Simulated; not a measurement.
# AgHo, a composed functional: a self-consistent calculation at fixed positions

Program: an electronic-structure code (development build), plane waves with its own PAW datasets. The cell matches entry 1509377 of the Crystallography Open Database, at 1.004 times its volume per atom.

## Input

Lengths are in Å, energies in eV and positions fractional. Keys for the starting density, mixing and convergence are left out.

```yaml
crystal:
  lattice:
    - [3.60490717, 0.0, 0.0]
    - [0.0, 3.60490717, 0.0]
    - [0.0, 0.0, 3.60490717]
  atoms:
    - { symbol: Ag, position: [0.0, 0.0, 0.0] }
    - { symbol: Ho, position: [0.5, 0.5, 0.5] }
kpoints:
  mp_grid: { grid: [5, 5, 5], shift: [0.0, 0.0, 0.0] }
magnetization:
  spin_polarized: false
scf:
  occupations: { method: fermi_dirac }
  lower_state_search: "off"
hamiltonian:
  pseudopotentials: { kind: paw }
  xc: { exchange: { slater: 0.75, rpbe: 0.25 }, correlation: vwn5 }
basis:
  ecutwfc: 420
```

## Result

- Free energy: -18683.4007 eV per cell, -9341.7003 eV per atom (its zero depends on the PAW datasets)
- Energy extrapolated to zero smearing: -18683.0513 eV per cell
- Valence electrons: 40
- k-points at the start of the run: 10
- Spin: not polarised

Electrons near each atom are the smooth valence density's integral over a sphere (radii in Å: Ag 1.40, Ho 1.40). The spheres may overlap, only waves up to 11 Å⁻¹ are summed, and the values aren't ionic charges.

| Atom | Electrons |
|---|---|
| Ag 1 | 18.16 |
| Ho 2 | 18.96 |

Long-wave Fourier components of the smooth valence density, as its integral over the cell times exp(-iG·r), in electrons:

| h k l | d, Å | Re | Im |
|---|---|---|---|
| 0 0 1 | 3.605 | -0.95 | 0.00 |
| 0 1 0 | 3.605 | -0.95 | 0.00 |
| 1 0 0 | 3.605 | -0.95 | 0.00 |
| 0 1 1 | 2.549 | 23.0 | 0.00 |
| 0 1 -1 | 2.549 | 23.0 | 0.00 |
| 1 0 1 | 2.549 | 23.0 | 0.00 |
| 1 0 -1 | 2.549 | 23.0 | 0.00 |
| 1 1 0 | 2.549 | 23.0 | 0.00 |
| 1 -1 0 | 2.549 | 23.0 | 0.00 |
| 1 1 1 | 2.081 | -1.24 | 0.00 |
| 1 1 -1 | 2.081 | -1.24 | 0.00 |
| 1 -1 1 | 2.081 | -1.24 | 0.00 |
| 1 -1 -1 | 2.081 | -1.24 | 0.00 |
| 0 0 2 | 1.802 | 15.3 | 0.00 |

This state isn't known to be the ground state.
